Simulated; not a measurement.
# Bi4Ce2Au2, r2SCAN: a self-consistent calculation at fixed positions

Program: an electronic-structure code (development build), plane waves with its own PAW datasets. The cell is strained, with displaced atoms. It was generated, and needn't be a real material.

## Input

Lengths are in Å, energies in eV and positions fractional. Keys for the starting density, mixing and convergence are left out.

```yaml
crystal:
  lattice:
    - [4.649186, 0.007793, 0.00152]
    - [0.007793, 4.669084, 0.012012]
    - [0.003263, 0.025792, 9.977937]
  atoms:
    - { symbol: Bi, position: [0.256801, 0.263383, 0.81079] }
    - { symbol: Bi, position: [0.68364, 0.756306, 0.198226] }
    - { symbol: Ce, position: [0.711991, 0.718134, 0.761972] }
    - { symbol: Ce, position: [0.199789, 0.261178, 0.228595] }
    - { symbol: Bi, position: [0.730315, 0.29493, 0.502955] }
    - { symbol: Bi, position: [0.227079, 0.76129, 0.514833] }
    - { symbol: Au, position: [0.772172, 0.261418, 0.987087] }
    - { symbol: Au, position: [0.242259, 0.761862, 0.012223] }
kpoints:
  mp_grid: { grid: [4, 4, 2], shift: [0.5, 0.0, 0.0] }
magnetization:
  spin_polarized: false
scf:
  occupations: { method: fermi_dirac, width: 0.0167 }
  lower_state_search: standard
hamiltonian:
  pseudopotentials: { kind: paw }
  xc: r2scan
basis:
  ecutwfc: 500
```

## Result

- Free energy: -89154.8291 eV per cell, -11144.3536 eV per atom (its zero depends on the PAW datasets)
- Energy extrapolated to zero smearing: -89154.8224 eV per cell
- Valence electrons: 122
- k-points at the start of the run: 16
- Spin: not polarised

Electrons near each atom are the smooth valence density's integral over a sphere (radii in Å: Bi 1.40, Ce 1.40, Au 1.40). The spheres may overlap, only waves up to 11 Å⁻¹ are summed, and the values aren't ionic charges.

| Atom | Electrons |
|---|---|
| Bi 1 | 12.96 |
| Bi 2 | 12.94 |
| Ce 3 | 9.31 |
| Ce 4 | 9.27 |
| Bi 5 | 12.88 |
| Bi 6 | 12.88 |
| Au 7 | 17.88 |
| Au 8 | 17.89 |

Long-wave Fourier components of the smooth valence density, as its integral over the cell times exp(-iG·r), in electrons:

| h k l | d, Å | Re | Im |
|---|---|---|---|
| 0 0 1 | 9.978 | 20.1 | 1.44 |
| 0 0 2 | 4.989 | 20.8 | -2.43 |
| 0 1 0 | 4.669 | -4.90 | 0.33 |
| 1 0 0 | 4.649 | -1.35 | -0.86 |
| 0 1 1 | 4.237 | 9.34 | -3.68 |
| 0 1 -1 | 4.221 | -5.61 | 1.00 |
| 1 0 1 | 4.215 | 5.16 | -1.44 |
| 1 0 -1 | 4.213 | -2.79 | -1.46 |
| 0 1 2 | 3.418 | 14.7 | -1.63 |
| 1 0 2 | 3.402 | 8.99 | 1.01 |
| 0 1 -2 | 3.400 | -14.8 | 0.59 |
| 1 0 -2 | 3.400 | 1.81 | -1.50 |
| 0 0 3 | 3.326 | -10.9 | 4.05 |
| 1 1 0 | 3.300 | 16.0 | -9.42 |

This state isn't known to be the ground state.
